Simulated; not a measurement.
# ReY2, PBEsol with spin-orbit coupling: a self-consistent calculation at fixed positions

Program: an electronic-structure code (development build), plane waves with its own PAW datasets. The cell is a known structure type with other elements put in, at an estimated volume. It was generated, and needn't be a real material.

## Input

Lengths are in Å, energies in eV and positions fractional. Keys for the starting density, mixing and convergence are left out.

```yaml
crystal:
  lattice:
    - [1.859914, 3.221462, 0.0]
    - [-1.859914, 3.221462, 0.0]
    - [0.0, -2.147641, 6.144913]
  atoms:
    - { symbol: Re, position: [0.0, 0.0, 0.0] }
    - { symbol: "Y", position: [0.25793, 0.25793, 0.77379] }
    - { symbol: "Y", position: [0.74207, 0.74207, 0.22621] }
kpoints:
  mp_grid: { grid: [6, 6, 3], shift: [0.5, 0.5, 0.0] }
magnetization:
  noncollinear: true
  spin_orbit: true
scf:
  occupations: { method: fermi_dirac }
hamiltonian:
  pseudopotentials: { kind: paw_fr }
  xc: pbesol
basis:
  ecutwfc: 420
```

## Result

- Free energy: -18352.1576 eV per cell, -6117.3859 eV per atom (its zero depends on the PAW datasets)
- Energy extrapolated to zero smearing: -18352.1158 eV per cell
- Valence electrons: 37
- k-points at the start of the run: 33
- Spin: spinor wavefunctions, with every site's spin moment under 0.01 μB

Electrons near each atom are the smooth valence density's integral over a sphere (radii in Å: Re 1.40, Y 1.40). The spheres may overlap, only waves up to 11 Å⁻¹ are summed, and the values aren't ionic charges.

| Atom | Electrons |
|---|---|
| Re 1 | 14.29 |
| Y 2 | 9.40 |
| Y 3 | 9.40 |

Long-wave Fourier components of the smooth valence density, as its integral over the cell times exp(-iG·r), in electrons:

| h k l | d, Å | Re | Im |
|---|---|---|---|
| 0 0 1 | 6.145 | 15.8 | 0.00 |
| 0 1 0 | 3.173 | 8.28 | 0.00 |
| 1 1 -1 | 3.173 | 8.28 | 0.00 |
| 1 0 0 | 3.173 | 8.28 | 0.00 |
| 0 0 2 | 3.072 | -1.97 | 0.00 |
| 0 1 -1 | 3.041 | -2.21 | 0.00 |
| 1 1 0 | 3.041 | -2.20 | 0.00 |
| 1 0 -1 | 3.041 | -2.21 | 0.00 |
| 0 1 1 | 2.640 | 16.0 | 0.00 |
| 1 1 -2 | 2.640 | 16.0 | 0.00 |
| 1 0 1 | 2.640 | 16.0 | 0.00 |
| 0 1 -2 | 2.426 | 4.33 | 0.00 |
| 1 1 1 | 2.426 | 4.33 | 0.00 |
| 1 0 -2 | 2.426 | 4.33 | 0.00 |

This state isn't known to be the ground state.
